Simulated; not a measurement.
# Ni2Cr4, a composed functional: a self-consistent calculation at fixed positions

Program: an electronic-structure code (development build), plane waves with its own PAW datasets. The cell is a known structure type with other elements put in, at an estimated volume. It was generated, and needn't be a real material.

## Input

Lengths are in Å, energies in eV and positions fractional. Keys for the starting density, mixing and convergence are left out.

```yaml
crystal:
  lattice:
    - [0.0, 0.0, 4.47295388]
    - [2.74115565, -2.74115565, 2.23647745]
    - [2.74115565, 2.74115565, -2.23647745]
  atoms:
    - { symbol: Ni, position: [0.25, 0.0, 0.0] }
    - { symbol: Ni, position: [0.75, 0.0, 0.0] }
    - { symbol: Cr, position: [0.16143, 0.17714, 0.5] }
    - { symbol: Cr, position: [0.33857, 0.5, 0.17714] }
    - { symbol: Cr, position: [0.83857, 0.82286, 0.5] }
    - { symbol: Cr, position: [0.66143, 0.5, 0.82286] }
kpoints:
  mp_grid: { grid: [5, 5, 5], shift: [0.0, 0.0, 0.0] }
magnetization:
  spin_polarized: false
scf:
  occupations: { method: fermi_dirac }
  lower_state_search: "off"
hamiltonian:
  pseudopotentials: { kind: paw }
  xc: { exchange: { pbe: 0.83, rpbe: 0.17 }, correlation: pbe }
basis:
  ecutwfc: 420
```

## Result

- Free energy: -25193.2564 eV per cell, -4198.8761 eV per atom (its zero depends on the PAW datasets)
- Energy extrapolated to zero smearing: -25193.1304 eV per cell
- Valence electrons: 92
- k-points at the start of the run: 18
- Spin: not polarised

Electrons near each atom are the smooth valence density's integral over a sphere (radii in Å: Ni 1.38, Cr 1.40). The spheres may overlap, only waves up to 11 Å⁻¹ are summed, and the values aren't ionic charges.

| Atom | Electrons |
|---|---|
| Ni 1 | 18.83 |
| Ni 2 | 18.83 |
| Cr 3 | 13.79 |
| Cr 4 | 13.79 |
| Cr 5 | 13.79 |
| Cr 6 | 13.79 |

Long-wave Fourier components of the smooth valence density, as its integral over the cell times exp(-iG·r), in electrons:

| h k l | d, Å | Re | Im |
|---|---|---|---|
| 0 0 1 | 3.877 | 18.0 | 0.00 |
| 0 1 0 | 3.877 | 18.0 | 0.00 |
| 0 1 -1 | 2.741 | 10.3 | 0.00 |
| 0 1 1 | 2.741 | 10.3 | 0.00 |
| 2 1 -1 | 2.236 | 6.61 | 0.00 |
| 1 1 -2 | 2.150 | -21.5 | 0.00 |
| 1 2 -1 | 2.150 | 21.5 | 0.00 |
| 1 0 -2 | 2.150 | 21.5 | 0.00 |
| 1 1 1 | 2.150 | 21.5 | 0.00 |
| 1 2 0 | 2.150 | -21.5 | 0.00 |
| 1 0 1 | 2.150 | -21.5 | 0.00 |
| 1 -1 0 | 2.150 | 21.5 | 0.00 |
| 1 -1 -1 | 2.150 | -21.5 | 0.00 |
| 0 0 2 | 1.938 | 25.2 | 0.00 |

This state isn't known to be the ground state.
